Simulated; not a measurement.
# Sr4Zn2N4, a composed functional: a self-consistent calculation at fixed positions

Program: an electronic-structure code (development build), plane waves with its own PAW datasets. The cell is strained, with displaced atoms. It was generated, and needn't be a real material.

## Input

Lengths are in Å, energies in eV and positions fractional. Keys for the starting density, mixing and convergence are left out.

```yaml
crystal:
  lattice:
    - [-0.092977, 7.792748, -0.06234]
    - [3.755095, -0.046488, 0.039601]
    - [1.787897, 1.977212, -6.146219]
  atoms:
    - { symbol: Sr, position: [0.155805, 0.332265, 0.322061] }
    - { symbol: Sr, position: [0.671026, 0.333411, 0.312508] }
    - { symbol: Sr, position: [0.33279, 0.69942, 0.673646] }
    - { symbol: Sr, position: [0.850661, 0.662654, 0.670825] }
    - { symbol: Zn, position: [0.000745, 0.986939, 0.992069] }
    - { symbol: Zn, position: [0.492825, 0.014344, 0.002516] }
    - { symbol: "N", position: [0.070948, 0.163709, 0.699231] }
    - { symbol: "N", position: [0.58123, 0.167613, 0.693579] }
    - { symbol: "N", position: [0.421307, 0.860197, 0.292963] }
    - { symbol: "N", position: [0.921969, 0.847674, 0.286887] }
kpoints:
  mp_grid: { grid: [3, 5, 3], shift: [0.0, 0.0, 0.5] }
magnetization:
  spin_polarized: false
scf:
  occupations: { method: fermi_dirac }
  lower_state_search: "off"
hamiltonian:
  pseudopotentials: { kind: paw }
  xc: { exchange: r2scan, correlation: pbe }
basis:
  ecutwfc: 500
```

## Result

- Free energy: -22415.0766 eV per cell, -2241.5077 eV per atom (its zero depends on the PAW datasets)
- Energy extrapolated to zero smearing: -22415.0763 eV per cell
- Valence electrons: 84
- k-points at the start of the run: 23
- Spin: not polarised

Electrons near each atom are the smooth valence density's integral over a sphere (radii in Å: Sr 1.40, Zn 1.40, N 1.02). The spheres may overlap, only waves up to 11 Å⁻¹ are summed, and the values aren't ionic charges.

| Atom | Electrons |
|---|---|
| Sr 1 | 8.18 |
| Sr 2 | 8.17 |
| Sr 3 | 8.17 |
| Sr 4 | 8.19 |
| Zn 5 | 12.14 |
| Zn 6 | 11.99 |
| N 7 | 4.92 |
| N 8 | 4.80 |
| N 9 | 4.89 |
| N 10 | 4.89 |

Long-wave Fourier components of the smooth valence density, as the integral over the cell of the density times exp(-iG·r), in electrons:

| h k l | d, Å | Re | Im |
|---|---|---|---|
| 1 0 0 | 7.392 | 1.62 | -0.38 |
| 0 0 1 | 6.149 | 1.82 | -0.32 |
| 1 0 1 | 5.693 | 0.10 | 0.66 |
| 1 0 -1 | 4.129 | -1.08 | -1.15 |
| 2 0 1 | 3.731 | 14.8 | 1.69 |
| 2 0 0 | 3.696 | 17.9 | 1.20 |
| 0 1 0 | 3.611 | 17.1 | -0.26 |
| 0 1 1 | 3.569 | 15.2 | 0.27 |
| 1 -1 0 | 3.393 | -2.10 | -2.89 |
| 1 1 1 | 3.314 | 0.53 | 2.59 |
| 1 0 2 | 3.222 | -0.31 | 0.24 |
| 1 -1 -1 | 3.123 | 0.55 | -1.46 |
| 1 1 0 | 3.114 | -0.02 | 0.01 |
| 0 0 2 | 3.074 | -7.48 | -1.31 |

This state isn't known to be the ground state.
